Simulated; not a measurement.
# Mg5S5N3Pr3, a composed functional: a self-consistent calculation at fixed positions

Program: an electronic-structure code (development build), plane waves with its own PAW datasets. The cell is a stack of two films. It was generated, and needn't be a real material.

## Input

Lengths are in Å, energies in eV and positions fractional. Keys for the starting density, mixing and convergence are left out.

```yaml
crystal:
  lattice:
    - [3.728686, -0.011129, 0.018013]
    - [1.873981, -3.241077, 0.01009]
    - [0.124393, -0.00864, 25.891494]
  atoms:
    - { symbol: Mg, position: [0.619337, 0.528225, 0.089673] }
    - { symbol: Mg, position: [0.365028, 0.200012, 0.20556] }
    - { symbol: Mg, position: [0.010786, 0.860433, 0.33562] }
    - { symbol: Mg, position: [0.322089, 0.215891, 0.465921] }
    - { symbol: Mg, position: [0.031252, 0.872469, 0.597511] }
    - { symbol: S, position: [0.649398, 0.562377, 0.182012] }
    - { symbol: S, position: [0.337589, 0.195242, 0.312477] }
    - { symbol: S, position: [0.02793, 0.828835, 0.437039] }
    - { symbol: S, position: [0.357456, 0.147668, 0.564392] }
    - { symbol: S, position: [0.37217, 0.179257, 0.047712] }
    - { symbol: "N", position: [0.242284, 0.707965, 0.687478] }
    - { symbol: "N", position: [0.961801, 0.338954, 0.79439] }
    - { symbol: "N", position: [0.586391, 0.062946, 0.905548] }
    - { symbol: Pr, position: [0.611819, 0.033685, 0.743685] }
    - { symbol: Pr, position: [0.292137, 0.671061, 0.854018] }
    - { symbol: Pr, position: [0.962785, 0.346711, 0.955538] }
kpoints:
  mp_grid: { grid: [6, 6, 1], shift: [0.5, 0.0, 0.5] }
magnetization:
  spin_polarized: false
scf:
  occupations: { method: fermi_dirac }
  lower_state_search: "off"
hamiltonian:
  pseudopotentials: { kind: paw }
  xc: { exchange: { rpbe: 0.3, rpw86: 0.7 }, correlation: lyp }
basis:
  ecutwfc: 420
```

## Result

- Free energy: -36332.6840 eV per cell, -2270.7927 eV per atom (its zero depends on the PAW datasets)
- Energy extrapolated to zero smearing: -36332.2370 eV per cell
- Valence electrons: 134
- k-points at the start of the run: 18
- Spin: not polarised

Electrons near each atom are the smooth valence density's integral over a sphere (radii in Å: Mg 1.40, S 1.32, N 1.02, Pr 1.40). The spheres may overlap, only waves up to 11 Å⁻¹ are summed, and the values aren't ionic charges.

| Atom | Electrons |
|---|---|
| Mg 1 | 9.30 |
| Mg 2 | 9.51 |
| Mg 3 | 9.52 |
| Mg 4 | 9.47 |
| Mg 5 | 9.33 |
| S 6 | 5.69 |
| S 7 | 5.62 |
| S 8 | 5.62 |
| S 9 | 5.60 |
| S 10 | 5.56 |
| N 11 | 4.56 |
| N 12 | 4.78 |
| N 13 | 4.85 |
| Pr 14 | 10.40 |
| Pr 15 | 10.51 |
| Pr 16 | 10.57 |

Long-wave Fourier components of the smooth valence density, as its integral over the cell times exp(-iG·r), in electrons:

| h k l | d, Å | Re | Im |
|---|---|---|---|
| 0 0 1 | 25.891 | 6.28 | 6.38 |
| 0 0 2 | 12.945 | -2.42 | 7.09 |
| 0 0 3 | 8.630 | -6.14 | 0.63 |
| 0 0 4 | 6.473 | -2.34 | -0.57 |
| 0 0 5 | 5.178 | -0.84 | 5.19 |
| 0 0 6 | 4.315 | -7.99 | 1.85 |
| 0 0 7 | 3.699 | -6.34 | -26.1 |
| 1 1 0 | 3.239 | -4.68 | 10.5 |
| 0 0 8 | 3.236 | -24.4 | 36.9 |
| 0 1 0 | 3.236 | 9.20 | -8.21 |
| 1 0 0 | 3.222 | -3.10 | -15.9 |
| 1 1 1 | 3.217 | -3.24 | -11.5 |
| 0 1 1 | 3.211 | -26.8 | -3.79 |
| 1 1 -1 | 3.211 | 1.68 | -25.6 |

This state isn't known to be the ground state.
